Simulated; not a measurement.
# Ni2S2, r2SCAN: a self-consistent calculation at fixed positions

Program: an electronic-structure code (development build), plane waves with its own PAW datasets. The cell is a known structure type with other elements put in, at an estimated volume. It was generated, and needn't be a real material.

## Input

Lengths are in Å, energies in eV and positions fractional. Keys for the starting density, mixing and convergence are left out.

```yaml
crystal:
  lattice:
    - [2.65211272, 2.65211272, 0.0]
    - [-2.65211272, 2.65211272, 0.0]
    - [0.0, 0.0, 5.30422544]
  atoms:
    - { symbol: Ni, position: [0.0, 0.0, 0.0], spin: 2.0 }
    - { symbol: Ni, position: [0.5, 0.5, 0.5], spin: -2.0 }
    - { symbol: S, position: [0.5, 0.0, 0.25] }
    - { symbol: S, position: [0.0, 0.5, 0.75] }
kpoints:
  mp_grid: { grid: [5, 5, 4], shift: [0.0, 0.0, 0.5] }
magnetization:
  spin_polarized: true
scf:
  occupations: { method: fermi_dirac, width: 0.0575 }
hamiltonian:
  pseudopotentials: { kind: paw }
  xc: r2scan
basis:
  ecutwfc: 500
```

## Result

- Free energy: -13503.4532 eV per cell, -3375.8633 eV per atom (its zero depends on the PAW datasets)
- Energy extrapolated to zero smearing: -13503.4328 eV per cell
- Valence electrons: 48
- k-points at the start of the run: 12
- Spin: collinear
- Total spin moment of the cell: about 0.0 μB

Electrons near each atom are the smooth valence density's integral over a sphere (radii in Å: Ni 1.38, S 1.32). The spheres may overlap, only waves up to 11 Å⁻¹ are summed, and the values aren't ionic charges. The spin moments are the program's own, from other spheres that don't overlap.

| Atom | Electrons | Spin moment, μB |
|---|---|---|
| Ni 1 | 17.62 | 1.08 |
| Ni 2 | 17.62 | -1.08 |
| S 3 | 5.40 | 0.00 |
| S 4 | 5.40 | 0.00 |

Long-wave Fourier components of the smooth valence density, as the integral over the cell of the density times exp(-iG·r), in electrons:

| h k l | d, Å | Re | Im |
|---|---|---|---|
| 0 1 1 | 3.062 | 27.3 | -5.38 |
| 0 1 -1 | 3.062 | 27.3 | 5.38 |
| 1 0 1 | 3.062 | 27.3 | 5.38 |
| 1 0 -1 | 3.062 | 27.3 | -5.38 |
| 0 0 2 | 2.652 | 21.3 | 0.00 |
| 1 1 0 | 2.652 | 21.4 | 0.00 |
| 1 -1 0 | 2.652 | 21.4 | 0.00 |
| 0 2 0 | 1.875 | 21.0 | 0.00 |
| 1 1 2 | 1.875 | 21.0 | 0.00 |
| 1 1 -2 | 1.875 | 21.0 | 0.00 |
| 1 -1 2 | 1.875 | 21.0 | 0.00 |
| 1 -1 -2 | 1.875 | 21.0 | 0.00 |
| 2 0 0 | 1.875 | 21.0 | 0.00 |
| 1 2 1 | 1.599 | 16.9 | 0.11 |

This state isn't known to be the ground state.
